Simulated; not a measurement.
# Gd3In3Re3, PBE: a self-consistent calculation at fixed positions

Program: an electronic-structure code (development build), plane waves with its own PAW datasets. The cell is a known structure type with other elements put in, then strained and with its atoms displaced. It was generated, and needn't be a real material.

## Input

Lengths are in Å, energies in eV and positions fractional. Keys for the starting density, mixing and convergence are left out.

```yaml
crystal:
  lattice:
    - [3.661731, 6.396389, 0.093411]
    - [-3.712669, 6.425797, 0.057355]
    - [0.018705, 0.045157, 3.887784]
  atoms:
    - { symbol: Gd, position: [0.604163, 0.410229, 0.484612] }
    - { symbol: Gd, position: [0.412106, 0.029388, 0.495185] }
    - { symbol: Gd, position: [0.024188, 0.569223, 0.50733] }
    - { symbol: In, position: [0.24784, 0.739453, 0.021203] }
    - { symbol: In, position: [0.746488, 0.029092, 0.978851] }
    - { symbol: In, position: [0.956601, 0.242293, 0.96669] }
    - { symbol: Re, position: [0.353465, 0.376088, 0.980361] }
    - { symbol: Re, position: [0.71476, 0.631881, 0.973913] }
    - { symbol: Re, position: [0.013677, 0.970213, 0.493452] }
kpoints:
  mp_grid: { grid: [3, 3, 5], shift: [0.0, 0.0, 0.5] }
magnetization:
  spin_polarized: false
scf:
  occupations: { method: fermi_dirac }
  lower_state_search: "off"
hamiltonian:
  pseudopotentials: { kind: paw }
  xc: pbe
basis:
  ecutwfc: 420
```

## Result

- Free energy: -77368.6494 eV per cell, -8596.5166 eV per atom (its zero depends on the PAW datasets)
- Energy extrapolated to zero smearing: -77367.5613 eV per cell
- Valence electrons: 138
- k-points at the start of the run: 23
- Spin: not polarised

Electrons near each atom are the smooth valence density's integral over a sphere (radii in Å: Gd 1.40, In 1.40, Re 1.40). The spheres may overlap, only waves up to 11 Å⁻¹ are summed, and the values aren't ionic charges.

| Atom | Electrons |
|---|---|
| Gd 1 | 16.20 |
| Gd 2 | 15.88 |
| Gd 3 | 16.14 |
| In 4 | 12.01 |
| In 5 | 11.88 |
| In 6 | 11.94 |
| Re 7 | 13.86 |
| Re 8 | 13.64 |
| Re 9 | 13.92 |

Long-wave Fourier components of the smooth valence density, as its integral over the cell times exp(-iG·r), in electrons:

| h k l | d, Å | Re | Im |
|---|---|---|---|
| 0 1 0 | 6.415 | -6.49 | -3.85 |
| 1 1 0 | 6.410 | 8.54 | 6.56 |
| 1 0 0 | 6.370 | 2.78 | 3.27 |
| 0 0 1 | 3.887 | -0.82 | 3.45 |
| 1 2 0 | 3.710 | 4.22 | -6.44 |
| 1 -1 0 | 3.687 | -1.14 | -11.8 |
| 2 1 0 | 3.684 | 14.3 | 2.78 |
| 1 1 1 | 3.359 | 5.60 | -2.45 |
| 1 0 1 | 3.348 | -4.24 | 7.25 |
| 0 1 1 | 3.329 | -3.14 | -0.34 |
| 0 1 -1 | 3.320 | -6.90 | 1.38 |
| 1 1 -1 | 3.289 | 5.04 | 3.50 |
| 1 0 -1 | 3.289 | 1.19 | 3.34 |
| 0 2 0 | 3.207 | 21.6 | -3.88 |

This state isn't known to be the ground state.
